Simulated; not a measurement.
# O8Be6Sr2, a composed functional: a self-consistent calculation at fixed positions

Program: an electronic-structure code (development build), plane waves with its own PAW datasets. The cell is strained, with displaced atoms. It was generated, and needn't be a real material.

## Input

Lengths are in Å, energies in eV and positions fractional. Keys for the starting density, mixing and convergence are left out.

```yaml
crystal:
  lattice:
    - [4.646545, -0.000924, 0.009832]
    - [-2.324073, 4.029317, -0.051156]
    - [0.019103, -0.10374, 8.899264]
  atoms:
    - { symbol: O, position: [0.679543, 0.362188, 0.258659] }
    - { symbol: O, position: [0.352302, 0.69258, 0.754831] }
    - { symbol: Be, position: [0.0054, 0.957128, 0.001169] }
    - { symbol: Be, position: [0.007533, 0.985587, 0.498431] }
    - { symbol: O, position: [0.683712, 0.021938, 0.000893] }
    - { symbol: O, position: [0.319889, 0.315713, 0.507002] }
    - { symbol: O, position: [0.987729, 0.645961, 0.004172] }
    - { symbol: O, position: [0.685683, 0.016997, 0.504694] }
    - { symbol: O, position: [0.339106, 0.338285, 0.994088] }
    - { symbol: O, position: [0.00576, 0.664585, 0.514453] }
    - { symbol: Sr, position: [0.35583, 0.67702, 0.244065] }
    - { symbol: Sr, position: [0.647664, 0.311533, 0.748856] }
    - { symbol: Be, position: [0.302917, 0.695106, 0.581115] }
    - { symbol: Be, position: [0.375714, 0.679327, 0.92814] }
    - { symbol: Be, position: [0.63302, 0.35272, 0.056357] }
    - { symbol: Be, position: [0.69, 0.329665, 0.426854] }
kpoints:
  mp_grid: { grid: [5, 5, 2], shift: [0.0, 0.5, 0.0] }
magnetization:
  spin_polarized: false
scf:
  occupations: { method: fermi_dirac }
  lower_state_search: "off"
hamiltonian:
  pseudopotentials: { kind: paw }
  xc: { exchange: r2scan, correlation: pbesol }
basis:
  ecutwfc: 500
```

## Result

- Free energy: -12271.7083 eV per cell, -766.9818 eV per atom (its zero depends on the PAW datasets)
- Energy extrapolated to zero smearing: -12271.7083 eV per cell
- Valence electrons: 80
- k-points at the start of the run: 26
- Spin: not polarised

Electrons near each atom are the smooth valence density's integral over a sphere (radii in Å: O 0.95, Be 1.31, Sr 1.40). The spheres may overlap, only waves up to 11 Å⁻¹ are summed, and the values aren't ionic charges.

| Atom | Electrons |
|---|---|
| O 1 | 5.83 |
| O 2 | 5.89 |
| Be 3 | 4.51 |
| Be 4 | 5.09 |
| O 5 | 5.88 |
| O 6 | 5.86 |
| O 7 | 5.97 |
| O 8 | 5.91 |
| O 9 | 5.99 |
| O 10 | 6.03 |
| Sr 11 | 8.03 |
| Sr 12 | 8.08 |
| Be 13 | 4.66 |
| Be 14 | 4.40 |
| Be 15 | 4.84 |
| Be 16 | 4.50 |

Long-wave Fourier components of the smooth valence density, as the integral over the cell of the density times exp(-iG·r), in electrons:

| h k l | d, Å | Re | Im |
|---|---|---|---|
| 0 0 1 | 8.897 | 0.16 | 1.22 |
| 0 0 2 | 4.449 | 13.1 | -1.32 |
| 0 1 0 | 4.028 | -10.8 | -0.74 |
| 1 -1 0 | 4.026 | -11.6 | -0.56 |
| 1 0 0 | 4.024 | -12.0 | 1.28 |
| 0 1 -1 | 3.702 | -1.97 | -1.06 |
| 1 -1 1 | 3.689 | 0.36 | -0.56 |
| 1 0 -1 | 3.678 | -2.27 | 1.15 |
| 1 0 1 | 3.656 | -0.08 | -0.38 |
| 1 -1 -1 | 3.647 | 0.13 | 1.62 |
| 0 1 1 | 3.638 | -0.77 | 2.37 |
| 0 1 -2 | 3.021 | 7.42 | -2.20 |
| 1 -1 2 | 3.008 | 8.63 | 0.32 |
| 1 0 -2 | 2.996 | 12.4 | 1.30 |

This state isn't known to be the ground state.
